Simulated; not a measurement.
# NpAs, LDA +U with spin-orbit coupling: a self-consistent calculation at fixed positions

Program: an electronic-structure code (development build), plane waves with its own PAW datasets. The cell is a known structure type with other elements put in, at an estimated volume, with no exact symmetry. It was generated, and needn't be a real material.

## Input

Lengths are in Å, energies in eV and positions fractional. Keys for the starting density, mixing and convergence are left out.

```yaml
crystal:
  lattice:
    - [0.0, 3.00221142, 3.00221142]
    - [3.00221142, 0.0, 3.00221142]
    - [3.00221142, 3.00221142, 0.0]
  atoms:
    - { symbol: Np, position: [0.997427074, 0.993808631, 0.003228128] }
    - { symbol: As, position: [0.513155147, 0.490515906, 0.473841101] }
kpoints:
  mp_grid: { grid: [5, 5, 5], shift: [0.0, 0.0, 0.0] }
magnetization:
  noncollinear: true
  spin_orbit: true
scf:
  occupations: { method: fermi_dirac }
hamiltonian:
  pseudopotentials: { kind: paw_fr }
  xc: lda
  hubbard:
    projectors: all-electron-ortho-atomic
    sites: [{ species: Np, l: f, u_eff: 3.5 }]
basis:
  ecutwfc: 420
```

## Result

- Free energy: -19039.3335 eV per cell, -9519.6668 eV per atom (its zero depends on the PAW datasets)
- Energy extrapolated to zero smearing: -19039.3254 eV per cell
- Valence electrons: 30
- k-points at the start of the run: 63
- Spin: spinor wavefunctions, with every site's spin moment under 0.01 μB

Electrons near each atom are the smooth valence density's integral over a sphere (radii in Å: Np 1.40, As 1.40). The spheres may overlap, only waves up to 11 Å⁻¹ are summed, and the values aren't ionic charges.

| Atom | Electrons |
|---|---|
| Np 1 | 11.96 |
| As 2 | 14.23 |

Eigenvalues of the Hubbard occupation matrices (spin and orbital together):

- Np 1 5f: 0.01 0.01 0.01 0.01 0.02 0.02 0.02 0.02 0.02 0.02 0.95 0.95 0.95 0.95

Long-wave Fourier components of the smooth valence density, as the integral over the cell of the density times exp(-iG·r), in electrons:

| h k l | d, Å | Re | Im |
|---|---|---|---|
| 0 0 1 | 3.467 | -3.10 | -1.98 |
| 0 1 0 | 3.467 | -3.23 | -0.36 |
| 1 0 0 | 3.467 | -3.21 | 1.04 |
| 1 1 1 | 3.467 | -3.14 | -1.29 |
| 0 1 1 | 3.002 | 16.4 | 2.38 |
| 1 0 1 | 3.002 | 16.6 | 0.80 |
| 1 1 0 | 3.002 | 16.6 | 0.12 |
| 0 1 -1 | 2.123 | 11.0 | -0.59 |
| 1 0 -1 | 2.123 | 10.8 | -1.73 |
| 1 1 2 | 2.123 | 10.7 | 2.33 |
| 1 2 1 | 2.123 | 10.8 | 1.76 |
| 1 -1 0 | 2.123 | 10.9 | -1.15 |
| 2 1 1 | 2.123 | 11.0 | 0.62 |
| 0 1 2 | 1.810 | -3.66 | -2.42 |

A later search on this cell and these settings reached a state 455 meV per atom lower, so the state above isn't the ground state. An open f shell has many self-consistent states, and a run often ends in a higher one.
